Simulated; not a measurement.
# NaF6P, a composed functional: a self-consistent calculation at fixed positions

Program: an electronic-structure code (development build), plane waves with its own PAW datasets. The cell is a known structure type with other elements put in, at an estimated volume, with no exact symmetry. It was generated, and needn't be a real material.

## Input

Lengths are in Å, energies in eV and positions fractional. Keys for the starting density, mixing and convergence are left out.

```yaml
crystal:
  lattice:
    - [0.03390812, 3.68820082, 3.70358889]
    - [3.63625035, -0.03897485, 3.77647185]
    - [3.66372761, 3.78856105, -0.06645212]
  atoms:
    - { symbol: Na, position: [0.52014, 0.486503, 0.489954] }
    - { symbol: F, position: [0.805074, 0.207596, 0.180058] }
    - { symbol: F, position: [0.222046, 0.775436, 0.204874] }
    - { symbol: F, position: [0.215275, 0.802945, 0.795945] }
    - { symbol: F, position: [0.792788, 0.186525, 0.817107] }
    - { symbol: F, position: [0.185875, 0.199167, 0.805889] }
    - { symbol: F, position: [0.801355, 0.802129, 0.198056] }
    - { symbol: P, position: [0.003157, 0.990987, 0.007021] }
kpoints:
  mp_grid: { grid: [4, 4, 4], shift: [0.5, 0.0, 0.5] }
magnetization:
  spin_polarized: false
scf:
  occupations: { method: fermi_dirac }
  lower_state_search: "off"
hamiltonian:
  pseudopotentials: { kind: paw }
  xc: { exchange: { rpbe: 0.49, slater: 0.51 }, correlation: pbesol }
basis:
  ecutwfc: 420
```

## Result

- Free energy: -7004.4648 eV per cell, -875.5581 eV per atom (its zero depends on the PAW datasets)
- Energy extrapolated to zero smearing: -7004.4648 eV per cell
- Valence electrons: 56
- k-points at the start of the run: 32
- Spin: not polarised

Electrons near each atom are the smooth valence density's integral over a sphere (radii in Å: Na 1.40, F 0.96, P 1.39). The spheres may overlap, only waves up to 11 Å⁻¹ are summed, and the values aren't ionic charges.

| Atom | Electrons |
|---|---|
| Na 1 | 8.44 |
| F 2 | 7.06 |
| F 3 | 6.90 |
| F 4 | 7.01 |
| F 5 | 6.99 |
| F 6 | 7.00 |
| F 7 | 6.99 |
| P 8 | 16.24 |

Long-wave Fourier components of the smooth valence density, as its integral over the cell times exp(-iG·r), in electrons:

| h k l | d, Å | Re | Im |
|---|---|---|---|
| 0 0 1 | 4.368 | 8.11 | -0.56 |
| 0 1 0 | 4.324 | 6.26 | -0.24 |
| 1 1 1 | 4.269 | 7.64 | -0.16 |
| 1 0 0 | 4.217 | 5.76 | 0.70 |
| 1 1 0 | 3.771 | 24.0 | -0.84 |
| 1 0 1 | 3.756 | 23.3 | 1.05 |
| 0 1 1 | 3.633 | 23.5 | 1.08 |
| 0 1 -1 | 2.712 | 1.43 | -2.52 |
| 1 1 2 | 2.633 | 1.96 | 0.74 |
| 1 2 1 | 2.619 | 1.56 | 2.22 |
| 1 0 -1 | 2.614 | 1.53 | -0.23 |
| 2 1 1 | 2.613 | 0.90 | -1.64 |
| 1 -1 0 | 2.590 | 0.07 | 0.78 |
| 1 0 2 | 2.292 | -5.56 | 1.65 |

This state isn't known to be the ground state.
